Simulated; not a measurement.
# Ge8Li4Ca4, a composed functional: a self-consistent calculation at fixed positions

Program: an electronic-structure code (development build), plane waves with its own PAW datasets. The cell is strained, with displaced atoms. It was generated, and needn't be a real material.

## Input

Lengths are in Å, energies in eV and positions fractional. Keys for the starting density, mixing and convergence are left out.

```yaml
crystal:
  lattice:
    - [8.21236, -0.04562, -0.005031]
    - [-0.022217, 4.025097, 0.016499]
    - [-0.006715, 0.045214, 10.958611]
  atoms:
    - { symbol: Ge, position: [0.664252, 0.247618, 0.671839] }
    - { symbol: Ge, position: [0.842565, 0.771482, 0.174452] }
    - { symbol: Ge, position: [0.165389, 0.240528, 0.821597] }
    - { symbol: Ge, position: [0.33721, 0.753806, 0.329791] }
    - { symbol: Li, position: [0.995741, 0.241371, 0.614921] }
    - { symbol: Li, position: [0.516009, 0.753264, 0.122044] }
    - { symbol: Li, position: [0.491196, 0.263988, 0.878521] }
    - { symbol: Li, position: [0.99848, 0.778739, 0.389564] }
    - { symbol: Ge, position: [0.234496, 0.2601, 0.444917] }
    - { symbol: Ge, position: [0.276264, 0.744798, 0.935318] }
    - { symbol: Ge, position: [0.722955, 0.249205, 0.054632] }
    - { symbol: Ge, position: [0.769835, 0.767099, 0.566109] }
    - { symbol: Ca, position: [0.138183, 0.265439, 0.134839] }
    - { symbol: Ca, position: [0.365687, 0.746493, 0.637054] }
    - { symbol: Ca, position: [0.627839, 0.261688, 0.377491] }
    - { symbol: Ca, position: [0.859538, 0.773781, 0.865763] }
kpoints:
  mp_grid: { grid: [3, 5, 2], shift: [0.5, 0.0, 0.5] }
magnetization:
  spin_polarized: false
scf:
  occupations: { method: fermi_dirac }
  lower_state_search: "off"
hamiltonian:
  pseudopotentials: { kind: paw }
  xc: { exchange: { slater: 0.38, pbe: 0.62 }, correlation: pbe }
basis:
  ecutwfc: 420
```

## Result

- Free energy: -41996.3835 eV per cell, -2624.7740 eV per atom (its zero depends on the PAW datasets)
- Energy extrapolated to zero smearing: -41996.2924 eV per cell
- Valence electrons: 164
- k-points at the start of the run: 15
- Spin: not polarised

Electrons near each atom are the smooth valence density's integral over a sphere (radii in Å: Ge 1.40, Li 1.40, Ca 1.40). The spheres may overlap, only waves up to 11 Å⁻¹ are summed, and the values aren't ionic charges.

| Atom | Electrons |
|---|---|
| Ge 1 | 12.97 |
| Ge 2 | 12.87 |
| Ge 3 | 12.92 |
| Ge 4 | 12.93 |
| Li 5 | 2.72 |
| Li 6 | 2.70 |
| Li 7 | 2.74 |
| Li 8 | 2.66 |
| Ge 9 | 12.93 |
| Ge 10 | 12.92 |
| Ge 11 | 12.90 |
| Ge 12 | 12.99 |
| Ca 13 | 8.38 |
| Ca 14 | 8.41 |
| Ca 15 | 8.41 |
| Ca 16 | 8.38 |

Long-wave Fourier components of the smooth valence density, as its integral over the cell times exp(-iG·r), in electrons:

| h k l | d, Å | Re | Im |
|---|---|---|---|
| 0 0 1 | 10.958 | -1.37 | 2.51 |
| 1 0 0 | 8.212 | -1.87 | -0.28 |
| 1 0 -1 | 6.575 | 13.7 | 1.09 |
| 1 0 1 | 6.568 | 12.8 | 0.20 |
| 0 0 2 | 5.479 | 5.61 | -0.26 |
| 1 0 -2 | 4.560 | -44.5 | 2.88 |
| 1 0 2 | 4.555 | 40.8 | -0.31 |
| 2 0 0 | 4.106 | -58.3 | 0.98 |
| 0 1 0 | 4.025 | 2.87 | -0.18 |
| 2 0 -1 | 3.846 | -10.0 | 2.74 |
| 2 0 1 | 3.844 | 10.1 | -3.01 |
| 0 1 1 | 3.788 | 9.27 | 1.43 |
| 0 1 -1 | 3.768 | -8.81 | -0.28 |
| 0 0 3 | 3.653 | -0.72 | -0.69 |

This state isn't known to be the ground state.
